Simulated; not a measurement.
# NiNa3N, a composed functional: a self-consistent calculation at fixed positions

Program: an electronic-structure code (development build), plane waves with its own PAW datasets. The cell is a known structure type with other elements put in, then strained and with its atoms displaced. It was generated, and needn't be a real material.

## Input

Lengths are in Å, energies in eV and positions fractional. Keys for the starting density, mixing and convergence are left out.

```yaml
crystal:
  lattice:
    - [4.478485, 0.08007, 0.057483]
    - [0.08007, 4.588259, 0.043076]
    - [0.057483, 0.043076, 4.374644]
  atoms:
    - { symbol: Ni, position: [0.994682, 0.006556, 0.014951] }
    - { symbol: Na, position: [0.006997, 0.511197, 0.487376] }
    - { symbol: Na, position: [0.497286, 0.998941, 0.508205] }
    - { symbol: Na, position: [0.510236, 0.513699, 0.005349] }
    - { symbol: "N", position: [0.490895, 0.512372, 0.482844] }
kpoints:
  mp_grid: { grid: [2, 2, 3], shift: [0, 0, 0] }
magnetization:
  spin_polarized: false
scf:
  occupations: { method: methfessel_paxton, width: 0.0848 }
hamiltonian:
  pseudopotentials: { kind: paw }
  xc:
    exchange: pbe
    correlation: pbe
    exx: { coeff: 0.244, omega: 0.333 }
basis:
  ecutwfc: 420
```

## Result

The hybrid ran on the mesh above. Its free energy and density were then corrected to a 4×4×4 mesh, by adding the change that a PBE run showed between the two meshes.

- Free energy: -10676.2306 eV per cell, -2135.2461 eV per atom (its zero depends on the PAW datasets)
- Valence electrons: 50
- k-points at the start of the run: 8
- Spin: not polarised

Electrons near each atom are the smooth valence density's integral over a sphere (radii in Å: Ni 1.38, Na 1.40, N 1.02). The spheres may overlap, only waves up to 11 Å⁻¹ are summed, and the values aren't ionic charges.

| Atom | Electrons |
|---|---|
| Ni 1 | 17.09 |
| Na 2 | 8.58 |
| Na 3 | 8.51 |
| Na 4 | 8.65 |
| N 5 | 4.60 |

Long-wave Fourier components of the smooth valence density, as its integral over the cell times exp(-iG·r), in electrons:

| h k l | d, Å | Re | Im |
|---|---|---|---|
| 0 1 0 | 4.585 | 3.66 | 0.95 |
| 1 0 0 | 4.475 | 3.63 | 0.29 |
| 0 0 1 | 4.373 | 3.53 | -2.43 |
| 1 1 0 | 3.260 | 11.1 | -0.59 |
| 0 1 1 | 3.194 | 10.9 | -0.60 |
| 1 0 1 | 3.168 | 10.9 | -0.06 |
| 1 -1 0 | 3.148 | 10.9 | 1.44 |
| 0 1 -1 | 3.136 | 10.7 | -0.98 |
| 1 0 -1 | 3.089 | 10.7 | 3.08 |
| 1 1 1 | 2.655 | 28.7 | -3.11 |
| 1 1 -1 | 2.575 | 28.3 | 0.02 |
| 1 -1 1 | 2.561 | 28.5 | -0.61 |
| 1 -1 -1 | 2.549 | 28.2 | 2.44 |
| 0 2 0 | 2.293 | 31.6 | -3.11 |

A later search on this cell and these settings reached a state 24 meV per atom lower, so the state above isn't the ground state.
